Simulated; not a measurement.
# BaMg2Li2Si2, r2SCAN: a self-consistent calculation at fixed positions

Program: an electronic-structure code (development build), plane waves with its own PAW datasets. The cell matches entry 8101152 of the Crystallography Open Database, at 1.014 times its volume per atom.

## Input

Lengths are in Å, energies in eV and positions fractional. Keys for the starting density, mixing and convergence are left out.

```yaml
crystal:
  lattice:
    - [2.29925, 3.982414, 0.0]
    - [-2.29925, 3.982414, 0.0]
    - [-2.29925, 1.327468, 8.722887]
  atoms:
    - { symbol: Ba, position: [0.0, 0.0, 0.0] }
    - { symbol: Mg, position: [0.86439, 0.27122, 0.59317] }
    - { symbol: Mg, position: [0.13561, 0.72878, 0.40683] }
    - { symbol: Li, position: [0.42941, 0.14118, 0.28823] }
    - { symbol: Li, position: [0.57059, 0.85882, 0.71177] }
    - { symbol: Si, position: [0.7579, 0.4842, 0.2737] }
    - { symbol: Si, position: [0.2421, 0.5158, 0.7263] }
kpoints:
  mp_grid: { grid: [5, 5, 2], shift: [0.0, 0.0, 0.5] }
magnetization:
  spin_polarized: false
scf:
  occupations: { method: fermi_dirac }
  lower_state_search: "off"
hamiltonian:
  pseudopotentials: { kind: paw }
  xc: r2scan
basis:
  ecutwfc: 500
```

## Result

- Free energy: -11508.2378 eV per cell, -1644.0340 eV per atom (its zero depends on the PAW datasets)
- Energy extrapolated to zero smearing: -11508.2252 eV per cell
- Valence electrons: 44
- k-points at the start of the run: 15
- Spin: not polarised

Electrons near each atom are the smooth valence density's integral over a sphere (radii in Å: Ba 1.40, Mg 1.40, Li 1.40, Si 1.40). The spheres may overlap, only waves up to 11 Å⁻¹ are summed, and the values aren't ionic charges.

| Atom | Electrons |
|---|---|
| Ba 1 | 7.34 |
| Mg 2 | 8.91 |
| Mg 3 | 8.91 |
| Li 4 | 2.76 |
| Li 5 | 2.76 |
| Si 6 | 3.20 |
| Si 7 | 3.20 |

Long-wave Fourier components of the smooth valence density, as its integral over the cell times exp(-iG·r), in electrons:

| h k l | d, Å | Re | Im |
|---|---|---|---|
| 0 0 1 | 8.723 | -9.55 | 0.00 |
| 0 0 2 | 4.361 | 3.38 | 0.00 |
| 0 1 1 | 3.937 | 11.9 | 0.00 |
| 1 0 0 | 3.937 | 11.9 | 0.00 |
| 1 1 0 | 3.937 | 11.9 | 0.00 |
| 0 1 0 | 3.810 | 1.56 | 0.00 |
| 1 0 -1 | 3.810 | 1.56 | 0.00 |
| 1 1 1 | 3.810 | 1.56 | 0.00 |
| 1 0 1 | 3.402 | -7.93 | 0.00 |
| 1 1 -1 | 3.402 | -7.93 | 0.00 |
| 0 1 2 | 3.402 | -7.93 | 0.00 |
| 0 1 -1 | 3.169 | 0.34 | 0.00 |
| 1 0 -2 | 3.169 | 0.34 | 0.00 |
| 1 1 2 | 3.169 | 0.34 | 0.00 |

This state isn't known to be the ground state.
